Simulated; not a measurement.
# O6Pb2TeMg, PBE with spin-orbit coupling: a self-consistent calculation at fixed positions

Program: an electronic-structure code (development build), plane waves with its own PAW datasets. The cell is strained, with displaced atoms. It was generated, and needn't be a real material.

## Input

Lengths are in Å, energies in eV and positions fractional. Keys for the starting density, mixing and convergence are left out.

```yaml
crystal:
  lattice:
    - [-0.040825, 3.980628, 4.053991]
    - [4.038497, -0.022141, 4.035307]
    - [4.06558, 3.989027, -0.049224]
  atoms:
    - { symbol: O, position: [0.737092, 0.264931, 0.24889] }
    - { symbol: O, position: [0.275917, 0.738632, 0.25347] }
    - { symbol: O, position: [0.25681, 0.738412, 0.748484] }
    - { symbol: O, position: [0.737987, 0.272248, 0.73688] }
    - { symbol: O, position: [0.23866, 0.291438, 0.7525] }
    - { symbol: O, position: [0.748373, 0.729358, 0.264187] }
    - { symbol: Pb, position: [0.228483, 0.233578, 0.274577] }
    - { symbol: Pb, position: [0.740167, 0.737186, 0.774897] }
    - { symbol: Te, position: [0.51102, 0.495625, 0.499925] }
    - { symbol: Mg, position: [0.996948, 0.98497, 0.001543] }
kpoints:
  mp_grid: { grid: [4, 4, 4], shift: [0.5, 0.0, 0.5] }
magnetization:
  noncollinear: true
  spin_orbit: true
scf:
  occupations: { method: fermi_dirac }
hamiltonian:
  pseudopotentials: { kind: paw_fr }
  xc: pbe
basis:
  ecutwfc: 420
```

## Result

- Free energy: -36199.6346 eV per cell, -3619.9635 eV per atom (its zero depends on the PAW datasets)
- Energy extrapolated to zero smearing: -36199.6346 eV per cell
- Valence electrons: 90
- k-points at the start of the run: 32
- Spin: spinor wavefunctions, with every site's spin moment under 0.01 μB

Electrons near each atom are the smooth valence density's integral over a sphere (radii in Å: O 0.95, Pb 1.40, Te 1.40, Mg 1.40). The spheres may overlap, only waves up to 11 Å⁻¹ are summed, and the values aren't ionic charges.

| Atom | Electrons |
|---|---|
| O 1 | 5.69 |
| O 2 | 5.72 |
| O 3 | 5.69 |
| O 4 | 5.77 |
| O 5 | 5.68 |
| O 6 | 5.73 |
| Pb 7 | 11.76 |
| Pb 8 | 11.76 |
| Te 9 | 15.33 |
| Mg 10 | 9.42 |

Long-wave Fourier components of the smooth valence density, as its integral over the cell times exp(-iG·r), in electrons:

| h k l | d, Å | Re | Im |
|---|---|---|---|
| 0 0 1 | 4.703 | -4.81 | -0.08 |
| 1 0 0 | 4.690 | -4.68 | 1.08 |
| 0 1 0 | 4.663 | -7.74 | 0.70 |
| 1 1 1 | 4.628 | -7.14 | 1.44 |
| 0 1 1 | 4.072 | 10.3 | 0.99 |
| 1 1 0 | 4.069 | 10.9 | -3.60 |
| 1 0 1 | 3.996 | 10.6 | 0.67 |
| 1 0 -1 | 2.902 | 20.8 | 1.59 |
| 0 1 -1 | 2.862 | 20.9 | 4.91 |
| 1 -1 0 | 2.857 | 21.0 | -0.55 |
| 1 2 1 | 2.854 | 21.3 | 3.43 |
| 1 1 2 | 2.847 | 20.8 | -2.57 |
| 2 1 1 | 2.840 | 20.9 | 3.15 |
| 1 1 -1 | 2.465 | 0.71 | 1.38 |

This state isn't known to be the ground state.
